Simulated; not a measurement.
# Si4Sr, r2SCAN: a self-consistent calculation at fixed positions

Program: an electronic-structure code (development build), plane waves with its own PAW datasets. The cell is a known structure type with other elements put in, at an estimated volume. It was generated, and needn't be a real material.

## Input

Lengths are in Å, energies in eV and positions fractional. Keys for the starting density, mixing and convergence are left out.

```yaml
crystal:
  lattice:
    - [0.0, 4.333101, 0.0]
    - [4.333101, 0.0, 0.0]
    - [2.166551, 2.166551, -5.136056]
  atoms:
    - { symbol: Si, position: [0.75, 0.25, 0.5] }
    - { symbol: Si, position: [0.25, 0.75, 0.5] }
    - { symbol: Si, position: [0.377, 0.377, 0.246] }
    - { symbol: Si, position: [0.623, 0.623, 0.754] }
    - { symbol: Sr, position: [0.0, 0.0, 0.0] }
kpoints:
  mp_grid: { grid: [5, 5, 4], shift: [0.5, 0.5, 0.0] }
magnetization:
  spin_polarized: false
scf:
  occupations: { method: gaussian, width: 0.0522 }
  lower_state_search: "off"
hamiltonian:
  pseudopotentials: { kind: paw }
  xc: r2scan
basis:
  ecutwfc: 500
```

## Result

- Free energy: -6111.1211 eV per cell, -1222.2242 eV per atom (its zero depends on the PAW datasets)
- Energy extrapolated to zero smearing: -6111.1187 eV per cell
- Valence electrons: 26
- k-points at the start of the run: 33
- Spin: not polarised

Electrons near each atom are the smooth valence density's integral over a sphere (radii in Å: Si 1.40, Sr 1.40). The spheres may overlap, only waves up to 11 Å⁻¹ are summed, and the values aren't ionic charges.

| Atom | Electrons |
|---|---|
| Si 1 | 3.33 |
| Si 2 | 3.33 |
| Si 3 | 3.45 |
| Si 4 | 3.45 |
| Sr 5 | 8.09 |

Long-wave Fourier components of the smooth valence density, as its integral over the cell times exp(-iG·r), in electrons:

| h k l | d, Å | Re | Im |
|---|---|---|---|
| 0 0 1 | 5.136 | 2.19 | 0.00 |
| 0 1 0 | 3.992 | 3.30 | 0.00 |
| 1 0 0 | 3.992 | 3.30 | 0.00 |
| 1 0 1 | 3.992 | 3.32 | 0.00 |
| 0 1 1 | 3.992 | 3.32 | 0.00 |
| 1 -1 0 | 3.064 | 4.70 | 0.00 |
| 1 1 1 | 3.064 | 4.69 | 0.00 |
| 0 1 2 | 2.687 | 4.99 | 0.00 |
| 0 1 -1 | 2.687 | 5.00 | 0.00 |
| 1 0 2 | 2.687 | 4.99 | 0.00 |
| 1 0 -1 | 2.687 | 5.00 | 0.00 |
| 1 -1 1 | 2.631 | 5.17 | 0.00 |
| 1 -1 -1 | 2.631 | 5.17 | 0.00 |
| 1 1 0 | 2.631 | 5.18 | 0.00 |

This state isn't known to be the ground state.
